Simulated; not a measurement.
# Pt4Ta4Si4, a composed functional: a self-consistent calculation at fixed positions

Program: an electronic-structure code (development build), plane waves with its own PAW datasets. The cell is a known structure type with other elements put in, at an estimated volume. It was generated, and needn't be a real material.

## Input

Lengths are in Å, energies in eV and positions fractional. Keys for the starting density, mixing and convergence are left out.

```yaml
crystal:
  lattice:
    - [6.624016, 0.0, 0.0]
    - [0.0, 3.917678, 0.0]
    - [0.0, 0.0, 7.570375]
  atoms:
    - { symbol: Pt, position: [0.14563, 0.25, 0.0638] }
    - { symbol: Pt, position: [0.35437, 0.75, 0.5638] }
    - { symbol: Pt, position: [0.64563, 0.25, 0.4362] }
    - { symbol: Pt, position: [0.85437, 0.75, 0.9362] }
    - { symbol: Ta, position: [0.02422, 0.25, 0.67823] }
    - { symbol: Ta, position: [0.47578, 0.75, 0.17823] }
    - { symbol: Ta, position: [0.52422, 0.25, 0.82177] }
    - { symbol: Ta, position: [0.97578, 0.75, 0.32177] }
    - { symbol: Si, position: [0.26297, 0.25, 0.37804] }
    - { symbol: Si, position: [0.23703, 0.75, 0.87804] }
    - { symbol: Si, position: [0.76297, 0.25, 0.12196] }
    - { symbol: Si, position: [0.73703, 0.75, 0.62196] }
kpoints:
  mp_grid: { grid: [3, 5, 3], shift: [0.5, 0.5, 0.0] }
magnetization:
  spin_polarized: false
scf:
  occupations: { method: fermi_dirac, width: 0.04 }
  lower_state_search: "off"
hamiltonian:
  pseudopotentials: { kind: paw }
  xc: { exchange: { slater: 0.12, b88: 0.88 }, correlation: pbe }
basis:
  ecutwfc: 420
```

## Result

- Free energy: -92293.8480 eV per cell, -7691.1540 eV per atom (its zero depends on the PAW datasets)
- Energy extrapolated to zero smearing: -92293.8297 eV per cell
- Valence electrons: 140
- k-points at the start of the run: 12
- Spin: not polarised

Electrons near each atom are the smooth valence density's integral over a sphere (radii in Å: Pt 1.40, Ta 1.40, Si 1.40). The spheres may overlap, only waves up to 11 Å⁻¹ are summed, and the values aren't ionic charges.

| Atom | Electrons |
|---|---|
| Pt 1 | 17.20 |
| Pt 2 | 17.20 |
| Pt 3 | 17.20 |
| Pt 4 | 17.20 |
| Ta 5 | 11.00 |
| Ta 6 | 11.00 |
| Ta 7 | 11.00 |
| Ta 8 | 11.00 |
| Si 9 | 3.80 |
| Si 10 | 3.80 |
| Si 11 | 3.80 |
| Si 12 | 3.80 |

Long-wave Fourier components of the smooth valence density, as its integral over the cell times exp(-iG·r), in electrons:

| h k l | d, Å | Re | Im |
|---|---|---|---|
| 1 0 1 | 4.985 | 16.7 | 0.00 |
| 1 0 -1 | 4.985 | 16.7 | 0.00 |
| 0 0 2 | 3.785 | 16.0 | 0.00 |
| 0 1 1 | 3.479 | 4.06 | 0.00 |
| 0 1 -1 | 3.479 | -4.06 | 0.00 |
| 2 0 0 | 3.312 | 10.1 | 0.00 |
| 1 0 2 | 3.287 | -24.8 | 0.00 |
| 1 0 -2 | 3.287 | 24.8 | 0.00 |
| 1 1 1 | 3.080 | -27.3 | 0.00 |
| 1 1 -1 | 3.080 | -27.3 | 0.00 |
| 1 -1 1 | 3.080 | 27.3 | 0.00 |
| 1 -1 -1 | 3.080 | 27.3 | 0.00 |
| 2 0 1 | 3.034 | -9.00 | 0.00 |
| 2 0 -1 | 3.034 | 9.00 | 0.00 |

This state isn't known to be the ground state.
